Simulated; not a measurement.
# Sb2Rh2Mn2, PBE: a self-consistent calculation at fixed positions

Program: an electronic-structure code (development build), plane waves with its own PAW datasets. The cell matches entry 1538780 of the Crystallography Open Database, at 1.016 times its volume per atom.

## Input

Lengths are in Å, energies in eV and positions fractional. Keys for the starting density, mixing and convergence are left out.

```yaml
crystal:
  lattice:
    - [3.08929131, 6.17858262, 3.08929131]
    - [3.08929131, 0.0, 3.08929131]
    - [-3.08929131, 0.0, 3.08929131]
  atoms:
    - { symbol: Sb, position: [0.0, 0.0, 0.0] }
    - { symbol: Sb, position: [0.5, 0.0, 0.5] }
    - { symbol: Rh, position: [0.25, 0.25, 0.0], spin: 1, spin_axis: [1.0, 0.0, 0.0] }
    - { symbol: Rh, position: [0.75, 0.25, 0.5], spin: 1, spin_axis: [-0.5, 0.86602, 0.0] }
    - { symbol: Mn, position: [0.0, 0.5, 0.5], spin: 4.5, spin_axis: [-0.49999, -0.86603, 0.0] }
    - { symbol: Mn, position: [0.5, 0.5, 0.0], spin: 4.5, spin_axis: [1.0, 1.0e-05, 0.0] }
kpoints:
  mp_grid: { grid: [3, 5, 4], shift: [0.5, 0.0, 0.5] }
magnetization:
  noncollinear: true
  spin_orbit: false
scf:
  occupations: { method: fermi_dirac }
hamiltonian:
  pseudopotentials: { kind: paw }
  xc: pbe
basis:
  ecutwfc: 420
```

## Result

- Free energy: -33573.8709 eV per cell, -5595.6452 eV per atom (its zero depends on the PAW datasets)
- Energy extrapolated to zero smearing: -33573.8051 eV per cell
- Valence electrons: 94
- k-points at the start of the run: 16
- Spin: spinor wavefunctions
- Total spin moment of the cell: about (3.5, -6.0, 0.0) μB

Electrons near each atom are the smooth valence density's integral over a sphere (radii in Å: Sb 1.40, Rh 1.40, Mn 1.40). The spheres may overlap, only waves up to 11 Å⁻¹ are summed, and the values aren't ionic charges. The spin moments are the program's own, under a smooth weight round each atom that overlaps its neighbours', so an atom can show some of a neighbour's spin and they needn't add up to the total.

| Atom | Electrons | Spin moment (x, y, z), μB |
|---|---|---|
| Sb 1 | 13.20 | -0.04, 0.07, 0.00 |
| Sb 2 | 13.20 | -0.04, 0.07, 0.00 |
| Rh 3 | 16.43 | -0.03, 0.04, 0.00 |
| Rh 4 | 16.43 | -0.03, 0.04, 0.00 |
| Mn 5 | 14.13 | 1.71, -2.96, 0.00 |
| Mn 6 | 14.13 | 1.74, -2.94, 0.00 |

Long-wave Fourier components of the smooth valence density, as its integral over the cell times exp(-iG·r), in electrons:

| h k l | d, Å | Re | Im |
|---|---|---|---|
| 0 1 0 | 3.567 | -2.57 | -24.4 |
| 1 0 1 | 3.567 | -2.57 | -24.4 |
| 1 0 -1 | 3.567 | -2.57 | -24.4 |
| 2 1 0 | 3.567 | -2.57 | 24.4 |
| 1 1 1 | 3.089 | 17.2 | 0.00 |
| 1 1 -1 | 3.089 | 17.2 | 0.00 |
| 2 0 0 | 3.089 | 17.2 | 0.00 |
| 0 0 2 | 2.184 | 44.4 | 0.00 |
| 1 -1 1 | 2.184 | 44.4 | 0.00 |
| 1 -1 -1 | 2.184 | 44.4 | 0.00 |
| 2 2 0 | 2.184 | 44.4 | 0.00 |
| 3 1 1 | 2.184 | 44.4 | 0.00 |
| 3 1 -1 | 2.184 | 44.4 | 0.00 |
| 0 1 2 | 1.863 | -3.29 | -11.7 |

This state isn't known to be the ground state.
